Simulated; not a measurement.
# Cs2Tm2Cd2Au6, r2SCAN: a self-consistent calculation at fixed positions

Program: an electronic-structure code (development build), plane waves with its own PAW datasets. The cell is a known structure type with other elements put in, then strained and with its atoms displaced. It was generated, and needn't be a real material.

## Input

Lengths are in Å, energies in eV and positions fractional. Keys for the starting density, mixing and convergence are left out.

```yaml
crystal:
  lattice:
    - [4.092568, -0.000439, -0.001324]
    - [2.047112, -7.723029, -0.002809]
    - [0.003474, -0.002986, -10.736446]
  atoms:
    - { symbol: Cs, position: [0.275572, 0.502962, 0.253359] }
    - { symbol: Cs, position: [0.732798, 0.483987, 0.748746] }
    - { symbol: Tm, position: [0.029349, 0.996564, 0.503631] }
    - { symbol: Tm, position: [0.022121, 0.974277, 0.993328] }
    - { symbol: Cd, position: [0.423829, 0.077372, 0.780367] }
    - { symbol: Cd, position: [0.5612, 0.924032, 0.250734] }
    - { symbol: Au, position: [0.382837, 0.234869, 0.534857] }
    - { symbol: Au, position: [0.640856, 0.764851, 0.027363] }
    - { symbol: Au, position: [0.720386, 0.762472, 0.435863] }
    - { symbol: Au, position: [0.336987, 0.260481, 0.949708] }
    - { symbol: Au, position: [0.100705, 0.837597, 0.736725] }
    - { symbol: Au, position: [0.953766, 0.115001, 0.264495] }
kpoints:
  mp_grid: { grid: [5, 3, 2], shift: [0.0, 0.5, 0.0] }
magnetization:
  spin_polarized: false
scf:
  occupations: { method: fermi_dirac }
  lower_state_search: standard
hamiltonian:
  pseudopotentials: { kind: paw }
  xc: r2scan
basis:
  ecutwfc: 500
```

## Result

- Free energy: -132734.2082 eV per cell, -11061.1840 eV per atom (its zero depends on the PAW datasets)
- Energy extrapolated to zero smearing: -132733.8522 eV per cell
- Valence electrons: 218
- k-points at the start of the run: 16
- Spin: not polarised

Electrons near each atom are the smooth valence density's integral over a sphere (radii in Å: Cs 1.40, Tm 1.40, Cd 1.40, Au 1.40). The spheres may overlap, only waves up to 11 Å⁻¹ are summed, and the values aren't ionic charges.

| Atom | Electrons |
|---|---|
| Cs 1 | 6.69 |
| Cs 2 | 6.70 |
| Tm 3 | 21.07 |
| Tm 4 | 21.02 |
| Cd 5 | 19.08 |
| Cd 6 | 19.18 |
| Au 7 | 17.88 |
| Au 8 | 17.98 |
| Au 9 | 18.05 |
| Au 10 | 18.01 |
| Au 11 | 17.91 |
| Au 12 | 18.02 |

Long-wave Fourier components of the smooth valence density, as its integral over the cell times exp(-iG·r), in electrons:

| h k l | d, Å | Re | Im |
|---|---|---|---|
| 0 0 1 | 10.736 | 0.86 | 0.48 |
| 0 1 0 | 7.723 | 86.7 | 6.49 |
| 0 1 1 | 6.271 | 8.72 | -1.10 |
| 0 1 -1 | 6.268 | -11.4 | 6.17 |
| 0 0 2 | 5.368 | 16.3 | 16.7 |
| 0 1 2 | 4.409 | 6.48 | 5.33 |
| 0 1 -2 | 4.407 | -0.01 | -6.71 |
| 1 1 0 | 3.956 | -15.9 | 3.95 |
| 1 0 0 | 3.956 | 1.33 | -8.19 |
| 0 2 0 | 3.861 | 0.90 | 9.65 |
| 1 1 1 | 3.713 | -14.7 | -1.18 |
| 1 0 1 | 3.712 | 21.6 | -6.14 |
| 1 1 -1 | 3.711 | 6.07 | -7.81 |
| 1 0 -1 | 3.711 | -36.8 | -2.47 |

This state isn't known to be the ground state.
